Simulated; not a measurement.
# Ba2OsCl6, r2SCAN: a self-consistent calculation at fixed positions

Program: an electronic-structure code (development build), plane waves with its own PAW datasets. The cell is a known structure type with other elements put in, then strained and with its atoms displaced. It was generated, and needn't be a real material.

## Input

Lengths are in Å, energies in eV and positions fractional. Keys for the starting density, mixing and convergence are left out.

```yaml
crystal:
  lattice:
    - [0.003934, 4.784123, 4.778894]
    - [5.038372, -0.130746, 4.913574]
    - [4.982431, 4.862861, -0.074805]
  atoms:
    - { symbol: Ba, position: [0.250896, 0.246396, 0.25021] }
    - { symbol: Ba, position: [0.7485, 0.770649, 0.723312] }
    - { symbol: Os, position: [0.993193, 0.986663, 0.985286] }
    - { symbol: Cl, position: [0.754088, 0.243526, 0.243643] }
    - { symbol: Cl, position: [0.240465, 0.757977, 0.235478] }
    - { symbol: Cl, position: [0.251765, 0.737169, 0.771282] }
    - { symbol: Cl, position: [0.723775, 0.244947, 0.769447] }
    - { symbol: Cl, position: [0.218417, 0.265583, 0.753542] }
    - { symbol: Cl, position: [0.756259, 0.760298, 0.252838] }
kpoints:
  mp_grid: { grid: [3, 3, 3], shift: [0.0, 0.5, 0.5] }
magnetization:
  spin_polarized: false
scf:
  occupations: { method: fermi_dirac }
  lower_state_search: "off"
hamiltonian:
  pseudopotentials: { kind: paw }
  xc: r2scan
basis:
  ecutwfc: 500
```

## Result

- Free energy: -29844.8083 eV per cell, -3316.0898 eV per atom (its zero depends on the PAW datasets)
- Energy extrapolated to zero smearing: -29844.8082 eV per cell
- Valence electrons: 78
- k-points at the start of the run: 14
- Spin: not polarised

Electrons near each atom are the smooth valence density's integral over a sphere (radii in Å: Ba 1.40, Os 1.40, Cl 1.28). The spheres may overlap, only waves up to 11 Å⁻¹ are summed, and the values aren't ionic charges.

| Atom | Electrons |
|---|---|
| Ba 1 | 7.24 |
| Ba 2 | 7.25 |
| Os 3 | 14.96 |
| Cl 4 | 6.24 |
| Cl 5 | 6.27 |
| Cl 6 | 6.32 |
| Cl 7 | 6.29 |
| Cl 8 | 6.26 |
| Cl 9 | 6.35 |

Long-wave Fourier components of the smooth valence density, as its integral over the cell times exp(-iG·r), in electrons:

| h k l | d, Å | Re | Im |
|---|---|---|---|
| 0 1 0 | 5.813 | 14.6 | 1.05 |
| 0 0 1 | 5.727 | 14.5 | 1.09 |
| 1 1 1 | 5.607 | 15.3 | 2.86 |
| 1 0 0 | 5.601 | 14.1 | 0.62 |
| 0 1 1 | 5.008 | 11.2 | 0.35 |
| 1 0 1 | 4.885 | 11.3 | -0.44 |
| 1 1 0 | 4.880 | 11.2 | 3.87 |
| 0 1 -1 | 3.529 | 10.4 | 0.09 |
| 1 2 1 | 3.516 | 10.1 | 4.06 |
| 1 -1 0 | 3.515 | 10.4 | 1.04 |
| 1 1 2 | 3.479 | 9.95 | 3.71 |
| 1 0 -1 | 3.475 | 10.3 | -1.28 |
| 2 1 1 | 3.381 | 10.1 | 0.63 |
| 0 2 1 | 3.037 | 7.74 | 2.43 |

This state isn't known to be the ground state.
